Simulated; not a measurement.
# Se2, r2SCAN: a self-consistent calculation at fixed positions

Program: an electronic-structure code (development build), plane waves with its own PAW datasets. The system is an isolated atom, molecule or cluster in a periodic box.

## Input

Lengths are in Å, energies in eV and positions fractional. Keys for the starting density, mixing and convergence are left out.

```yaml
crystal:
  lattice:
    - [12.578876, 0.0, 0.0]
    - [0.0, 11.584415, 0.0]
    - [0.0, 0.0, 11.188279]
  atoms:
    - { symbol: Se, position: [0.647805, 0.354186, 0.767967] }
    - { symbol: Se, position: [0.481294, 0.383239, 0.963339] }
kpoints:
  mp_grid: { grid: [1, 1, 1], shift: [0.0, 0.0, 0.0] }
magnetization:
  spin_polarized: false
scf:
  occupations: { method: fermi_dirac }
  lower_state_search: "off"
hamiltonian:
  pseudopotentials: { kind: paw }
  xc: r2scan
basis:
  ecutwfc: 500
```

## Result

- Free energy: -10951.7554 eV per cell, -5475.8777 eV per atom (its zero depends on the PAW datasets)
- Energy extrapolated to zero smearing: -10951.6153 eV per cell
- Valence electrons: 32
- k-points at the start of the run: 1
- Spin: not polarised

Electrons near each atom are the smooth valence density's integral over a sphere (radii in Å: Se 1.40). The spheres may overlap, only waves up to 11 Å⁻¹ are summed, and the values aren't ionic charges.

| Atom | Electrons |
|---|---|
| Se 1 | 14.45 |
| Se 2 | 14.45 |

Long-wave Fourier components of the smooth valence density, as its integral over the cell times exp(-iG·r), in electrons:

| h k l | d, Å | Re | Im |
|---|---|---|---|
| 1 0 0 | 12.579 | -24.8 | 10.7 |
| 0 1 0 | 11.584 | -20.9 | -22.6 |
| 0 0 1 | 11.188 | 16.8 | 18.9 |
| 1 1 0 | 8.521 | 25.0 | 11.1 |
| 1 -1 0 | 8.521 | 8.24 | -23.3 |
| 1 0 1 | 8.360 | -27.1 | -12.7 |
| 1 0 -1 | 8.360 | -4.05 | 12.2 |
| 0 1 1 | 8.048 | 2.24 | -22.8 |
| 0 1 -1 | 8.048 | -26.0 | 0.50 |
| 1 1 1 | 6.779 | 8.66 | 27.3 |
| 1 1 -1 | 6.779 | 13.4 | -6.08 |
| 1 -1 1 | 6.779 | 27.0 | -11.0 |
| 1 -1 -1 | 6.779 | -4.81 | -8.72 |
| 2 0 0 | 6.289 | 10.0 | -10.5 |

This state isn't known to be the ground state.
